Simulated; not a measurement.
# Pb4O2F2Cl2, r2SCAN with spin-orbit coupling: a self-consistent calculation at fixed positions

Program: an electronic-structure code (development build), plane waves with its own PAW datasets. The cell is strained, with displaced atoms. It was generated, and needn't be a real material.

## Input

Lengths are in Å, energies in eV and positions fractional. Keys for the starting density, mixing and convergence are left out.

```yaml
crystal:
  lattice:
    - [-5.617036, 0.008139, 0.01219]
    - [0.008146, -5.633831, -0.003369]
    - [-0.017432, 2.820604, 6.331735]
  atoms:
    - { symbol: Pb, position: [0.782499, 0.939349, 0.298307] }
    - { symbol: Pb, position: [0.265947, 0.391427, 0.305164] }
    - { symbol: Pb, position: [0.756846, 0.613157, 0.723331] }
    - { symbol: Pb, position: [0.228139, 0.117402, 0.708089] }
    - { symbol: O, position: [0.989621, 0.199424, 0.500031] }
    - { symbol: O, position: [0.027958, 0.772518, 0.528383] }
    - { symbol: F, position: [0.530186, 0.202808, 0.461236] }
    - { symbol: F, position: [0.48347, 0.807742, 0.496645] }
    - { symbol: Cl, position: [0.790819, 0.277173, 0.012786] }
    - { symbol: Cl, position: [0.211363, 0.767019, 0.017972] }
kpoints:
  mp_grid: { grid: [3, 4, 3], shift: [0.0, 0.0, 0.5] }
magnetization:
  noncollinear: true
  spin_orbit: true
scf:
  occupations: { method: cold, width: 0.1828 }
hamiltonian:
  pseudopotentials: { kind: paw_fr }
  xc: r2scan
total_charge: -1
basis:
  ecutwfc: 500
```

## Result

- Free energy: -52466.2274 eV per cell, -5246.6227 eV per atom (its zero depends on the PAW datasets)
- Energy extrapolated to zero smearing: -52466.2185 eV per cell
- Valence electrons: 97
- k-points at the start of the run: 19
- Spin: spinor wavefunctions, with every site's spin moment under 0.01 μB

Electrons near each atom are the smooth valence density's integral over a sphere (radii in Å: Pb 1.40, O 0.95, F 0.96, Cl 1.28). The spheres may overlap, only waves up to 11 Å⁻¹ are summed, and the values aren't ionic charges.

| Atom | Electrons |
|---|---|
| Pb 1 | 12.35 |
| Pb 2 | 11.90 |
| Pb 3 | 11.91 |
| Pb 4 | 12.12 |
| O 5 | 5.80 |
| O 6 | 5.65 |
| F 7 | 6.82 |
| F 8 | 6.75 |
| Cl 9 | 6.24 |
| Cl 10 | 6.25 |

Long-wave Fourier components of the smooth valence density, as its integral over the cell times exp(-iG·r), in electrons:

| h k l | d, Å | Re | Im |
|---|---|---|---|
| 0 0 1 | 6.330 | -24.7 | -1.23 |
| 1 0 0 | 5.617 | 4.21 | -0.16 |
| 0 1 -1 | 5.149 | -3.25 | 4.06 |
| 0 1 0 | 5.145 | 7.77 | -2.72 |
| 1 0 1 | 4.210 | 3.52 | 4.39 |
| 1 0 -1 | 4.192 | 3.40 | -1.57 |
| 1 -1 1 | 3.804 | 14.8 | -0.05 |
| 1 -1 0 | 3.796 | 10.9 | -0.25 |
| 1 1 0 | 3.792 | -8.15 | 1.43 |
| 1 1 -1 | 3.788 | -18.0 | 1.73 |
| 0 1 -2 | 3.379 | -0.30 | 1.72 |
| 0 1 1 | 3.376 | -10.4 | -0.74 |
| 0 0 2 | 3.165 | 0.35 | 2.67 |
| 1 -1 2 | 2.902 | -36.9 | 1.69 |

This state isn't known to be the ground state.
